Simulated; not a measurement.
# SnMn3N, HSE06: a self-consistent calculation at fixed positions

Program: an electronic-structure code (development build), plane waves with its own PAW datasets. The cell is strained, with displaced atoms. It was generated, and needn't be a real material.

## Input

Lengths are in Å, energies in eV and positions fractional. Keys for the starting density, mixing and convergence are left out.

```yaml
crystal:
  lattice:
    - [4.106863, 0.011977, -0.011573]
    - [0.011977, 4.09601, -0.017892]
    - [-0.011573, -0.017892, 4.095486]
  atoms:
    - { symbol: Sn, position: [0.007132, 0.01696, 0.987269] }
    - { symbol: Mn, position: [0.005329, 0.516892, 0.495342], spin: 4.5 }
    - { symbol: Mn, position: [0.476671, 0.986107, 0.485623], spin: -4.5 }
    - { symbol: Mn, position: [0.492658, 0.50483, 0.006502], spin: 4.5 }
    - { symbol: "N", position: [0.47591, 0.496145, 0.489283] }
kpoints:
  mp_grid: { grid: [3, 3, 3], shift: [0, 0, 0] }
magnetization:
  spin_polarized: true
scf:
  occupations: { method: fermi_dirac }
hamiltonian:
  pseudopotentials: { kind: paw }
  xc: hse06
basis:
  ecutwfc: 420
```

## Result

The hybrid ran on the mesh above. Its free energy and density were then corrected to a 5×5×5 mesh, by adding the change that a PBE run showed between the two meshes.

- Free energy: -18107.0815 eV per cell, -3621.4163 eV per atom (its zero depends on the PAW datasets)
- Valence electrons: 64
- k-points at the start of the run: 14
- Spin: collinear
- Total spin moment of the cell: about 4.2 μB

Electrons near each atom are the smooth valence density's integral over a sphere (radii in Å: Sn 1.40, Mn 1.40, N 1.02). The spheres may overlap, only waves up to 11 Å⁻¹ are summed, and the values aren't ionic charges. The spin moments are the program's own, from other spheres that don't overlap.

| Atom | Electrons | Spin moment, μB |
|---|---|---|
| Sn 1 | 12.53 | -0.08 |
| Mn 2 | 14.56 | 3.46 |
| Mn 3 | 14.57 | -3.50 |
| Mn 4 | 14.52 | 3.52 |
| N 5 | 5.09 | -0.03 |

Long-wave Fourier components of the smooth valence density, as its integral over the cell times exp(-iG·r), in electrons:

| h k l | d, Å | Re | Im |
|---|---|---|---|
| 1 0 0 | 4.107 | -5.76 | -3.82 |
| 0 1 0 | 4.096 | -5.85 | 1.52 |
| 0 0 1 | 4.095 | -5.91 | -1.40 |
| 0 1 -1 | 2.909 | 0.90 | -3.08 |
| 1 1 0 | 2.909 | 1.37 | -1.40 |
| 1 0 -1 | 2.908 | 1.10 | -0.38 |
| 1 0 1 | 2.892 | 0.74 | 3.40 |
| 1 -1 0 | 2.892 | 1.07 | 0.36 |
| 0 1 1 | 2.884 | 1.24 | -1.76 |
| 1 1 -1 | 2.383 | 29.8 | -1.50 |
| 1 -1 1 | 2.365 | 29.8 | 2.87 |
| 1 1 1 | 2.360 | 29.5 | 0.48 |
| 1 -1 -1 | 2.360 | 29.8 | 0.85 |
| 2 0 0 | 2.053 | 30.3 | 2.61 |

This state isn't known to be the ground state.
